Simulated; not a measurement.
# TiS2Li, a composed functional: a self-consistent calculation at fixed positions

Program: an electronic-structure code (development build), plane waves with its own PAW datasets. The cell is strained, with displaced atoms. It was generated, and needn't be a real material.

## Input

Lengths are in Å, energies in eV and positions fractional. Keys for the starting density, mixing and convergence are left out.

```yaml
crystal:
  lattice:
    - [3.42334, 0.015149, -0.010057]
    - [-1.69855, 3.013889, 0.030351]
    - [-0.016818, 0.048896, 5.73403]
  atoms:
    - { symbol: Ti, position: [0.932431, 0.969419, 0.979503], spin: 1.0 }
    - { symbol: S, position: [0.362168, 0.693462, 0.302554] }
    - { symbol: S, position: [0.698381, 0.338635, 0.73044] }
    - { symbol: Li, position: [0.00272, 0.988693, 0.490161] }
kpoints:
  mp_grid: { grid: [6, 6, 3], shift: [0, 0, 0] }
magnetization:
  spin_polarized: true
scf:
  occupations: { method: fermi_dirac, width: 0.0101 }
hamiltonian:
  pseudopotentials: { kind: paw }
  xc: { exchange: pbesol, correlation: pbesol, exx: { coeff: 0.259 } }
basis:
  ecutwfc: 420
```

## Result

- Free energy: -4471.4232 eV per cell, -1117.8558 eV per atom (its zero depends on the PAW datasets)
- Energy extrapolated to zero smearing: -4471.4232 eV per cell
- Valence electrons: 27
- k-points at the start of the run: 56
- Spin: collinear
- Total spin moment of the cell: about 1.0 μB

Electrons near each atom are the smooth valence density's integral over a sphere (radii in Å: Ti 1.40, S 1.32, Li 1.40). The spheres may overlap, only waves up to 11 Å⁻¹ are summed, and the values aren't ionic charges. The spin moments are the program's own, from other spheres that don't overlap.

| Atom | Electrons | Spin moment, μB |
|---|---|---|
| Ti 1 | 10.85 | 0.75 |
| S 2 | 5.43 | -0.01 |
| S 3 | 5.55 | -0.01 |
| Li 4 | 3.61 | 0.00 |

Long-wave Fourier components of the smooth valence density, as its integral over the cell times exp(-iG·r), in electrons:

| h k l | d, Å | Re | Im |
|---|---|---|---|
| 0 0 1 | 5.733 | 5.34 | 1.31 |
| 0 1 0 | 3.021 | 6.68 | 1.77 |
| 1 0 0 | 2.990 | 5.83 | 3.46 |
| 1 -1 0 | 2.967 | 5.87 | 1.76 |
| 0 0 2 | 2.867 | 4.14 | 3.02 |
| 0 1 1 | 2.692 | 8.54 | 0.98 |
| 1 0 1 | 2.654 | 0.75 | 4.29 |
| 0 1 -1 | 2.654 | 1.52 | 0.40 |
| 1 -1 -1 | 2.650 | 1.89 | 0.92 |
| 1 0 -1 | 2.647 | 8.43 | 1.70 |
| 1 -1 1 | 2.621 | 7.89 | 1.59 |
| 0 1 2 | 2.097 | 6.10 | 2.51 |
| 1 -1 -2 | 2.076 | 8.16 | -0.23 |
| 1 0 2 | 2.072 | 6.69 | 2.70 |

This state isn't known to be the ground state.
